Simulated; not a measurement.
# La2Ni2Ga4, PBE: a self-consistent calculation at fixed positions

Program: an electronic-structure code (development build), plane waves with its own PAW datasets. The cell is a known structure type with other elements put in, then strained and with its atoms displaced. It was generated, and needn't be a real material.

## Input

Lengths are in Å, energies in eV and positions fractional. Keys for the starting density, mixing and convergence are left out.

```yaml
crystal:
  lattice:
    - [4.178272, 0.030131, -0.023666]
    - [2.050657, -5.165411, 0.039649]
    - [0.040587, 0.069139, -6.989481]
  atoms:
    - { symbol: La, position: [0.464964, 0.105538, 0.258337] }
    - { symbol: La, position: [0.608187, 0.866259, 0.767168] }
    - { symbol: Ni, position: [0.270724, 0.450134, 0.739431] }
    - { symbol: Ni, position: [0.718558, 0.58811, 0.2504] }
    - { symbol: Ga, position: [0.162952, 0.665391, 0.43422] }
    - { symbol: Ga, position: [0.822696, 0.32626, 0.938085] }
    - { symbol: Ga, position: [0.824418, 0.32774, 0.576024] }
    - { symbol: Ga, position: [0.172806, 0.686897, 0.053233] }
kpoints:
  mp_grid: { grid: [5, 4, 3], shift: [0.5, 0.5, 0.0] }
magnetization:
  spin_polarized: false
scf:
  occupations: { method: fermi_dirac }
  lower_state_search: "off"
hamiltonian:
  pseudopotentials: { kind: paw }
  xc: pbe
basis:
  ecutwfc: 420
```

## Result

- Free energy: -39316.0148 eV per cell, -4914.5018 eV per atom (its zero depends on the PAW datasets)
- Energy extrapolated to zero smearing: -39315.9386 eV per cell
- Valence electrons: 110
- k-points at the start of the run: 30
- Spin: not polarised

Electrons near each atom are the smooth valence density's integral over a sphere (radii in Å: La 1.40, Ni 1.38, Ga 1.40). The spheres may overlap, only waves up to 11 Å⁻¹ are summed, and the values aren't ionic charges.

| Atom | Electrons |
|---|---|
| La 1 | 8.29 |
| La 2 | 8.35 |
| Ni 3 | 17.88 |
| Ni 4 | 17.84 |
| Ga 5 | 12.24 |
| Ga 6 | 12.20 |
| Ga 7 | 12.23 |
| Ga 8 | 12.23 |

Long-wave Fourier components of the smooth valence density, as its integral over the cell times exp(-iG·r), in electrons:

| h k l | d, Å | Re | Im |
|---|---|---|---|
| 0 0 1 | 6.988 | 0.11 | 1.25 |
| 0 1 0 | 5.179 | -39.0 | 4.71 |
| 0 1 -1 | 4.201 | -17.0 | 4.47 |
| 0 1 1 | 4.122 | 21.2 | -1.44 |
| 1 0 0 | 3.894 | 4.33 | 2.77 |
| 1 1 0 | 3.855 | 4.61 | 2.59 |
| 0 0 2 | 3.494 | -12.0 | -0.21 |
| 1 0 1 | 3.428 | 10.6 | 3.26 |
| 1 1 1 | 3.380 | -10.5 | 0.86 |
| 1 0 -1 | 3.376 | -11.3 | -0.92 |
| 1 1 -1 | 3.371 | 14.3 | -4.96 |
| 0 1 -2 | 2.923 | 9.97 | -3.81 |
| 0 1 2 | 2.870 | 5.26 | -0.14 |
| 1 -1 0 | 2.681 | -21.9 | 1.68 |

This state isn't known to be the ground state.
